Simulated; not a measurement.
# In8Ho2, PBE: a self-consistent calculation at fixed positions

Program: an electronic-structure code (development build), plane waves with its own PAW datasets. The cell is a known structure type with other elements put in, at an estimated volume. It was generated, and needn't be a real material.

## Input

Lengths are in Å, energies in eV and positions fractional. Keys for the starting density, mixing and convergence are left out.

```yaml
crystal:
  lattice:
    - [0.0, 4.95278438, 0.0]
    - [5.79298014, -2.47639269, 0.0]
    - [-1.81020886, 2.47639269, -8.71519148]
  atoms:
    - { symbol: In, position: [0.1536, 0.9606, 0.6534], spin: 0.0 }
    - { symbol: In, position: [0.8464, 0.0394, 0.3466], spin: 0.0 }
    - { symbol: In, position: [0.4227, 0.2696, 0.4242], spin: 0.0 }
    - { symbol: In, position: [0.5773, 0.7304, 0.5758], spin: 0.0 }
    - { symbol: In, position: [0.4382, 0.773, 0.8966], spin: 0.0 }
    - { symbol: In, position: [0.5618, 0.227, 0.1034], spin: 0.0 }
    - { symbol: Ho, position: [0.1651, 0.6234, 0.2932], spin: 4.0 }
    - { symbol: Ho, position: [0.8349, 0.3766, 0.7068], spin: -4.0 }
    - { symbol: In, position: [0.1546, 0.2579, 0.9487], spin: 0.0 }
    - { symbol: In, position: [0.8454, 0.7421, 0.0513], spin: 0.0 }
kpoints:
  mp_grid: { grid: [4, 3, 2], shift: [0.0, 0.5, 0.5] }
magnetization:
  spin_polarized: true
scf:
  occupations: { method: fermi_dirac }
hamiltonian:
  pseudopotentials: { kind: paw }
  xc: pbe
basis:
  ecutwfc: 420
```

## Result

- Free energy: -67423.3296 eV per cell, -6742.3330 eV per atom (its zero depends on the PAW datasets)
- Energy extrapolated to zero smearing: -67423.1871 eV per cell
- Valence electrons: 146
- k-points at the start of the run: 12
- Spin: collinear
- Total spin moment of the cell: about 0.0 μB

Electrons near each atom are the smooth valence density's integral over a sphere (radii in Å: In 1.40, Ho 1.40). The spheres may overlap, only waves up to 11 Å⁻¹ are summed, and the values aren't ionic charges. The spin moments are the program's own, from other spheres that don't overlap.

| Atom | Electrons | Spin moment, μB |
|---|---|---|
| In 1 | 11.56 | 0.00 |
| In 2 | 11.56 | 0.00 |
| In 3 | 11.63 | 0.00 |
| In 4 | 11.63 | 0.00 |
| In 5 | 11.55 | 0.00 |
| In 6 | 11.55 | 0.00 |
| Ho 7 | 18.83 | 3.37 |
| Ho 8 | 18.83 | -3.37 |
| In 9 | 11.54 | 0.00 |
| In 10 | 11.54 | 0.00 |

Long-wave Fourier components of the smooth valence density, as its integral over the cell times exp(-iG·r), in electrons:

| h k l | d, Å | Re | Im |
|---|---|---|---|
| 0 0 1 | 8.715 | -3.65 | 0.00 |
| 0 1 0 | 5.672 | -5.26 | 0.00 |
| 0 1 -1 | 5.269 | -5.07 | 0.00 |
| 1 0 0 | 4.482 | 3.54 | 0.00 |
| 1 -1 1 | 4.482 | 3.55 | 0.00 |
| 0 1 1 | 4.365 | 2.80 | 0.00 |
| 0 0 2 | 4.358 | -2.82 | 0.00 |
| 1 0 1 | 4.308 | -8.14 | 0.00 |
| 1 -1 0 | 4.308 | -8.15 | 0.00 |
| 0 1 -2 | 3.855 | 10.4 | 0.00 |
| 1 0 -1 | 3.727 | 8.91 | 0.00 |
| 1 -1 2 | 3.727 | 8.90 | 0.00 |
| 1 0 2 | 3.443 | -0.38 | 0.00 |
| 1 -1 -1 | 3.443 | -0.38 | 0.00 |

This state isn't known to be the ground state. An open f shell has many self-consistent states, and a run often ends in a higher one.
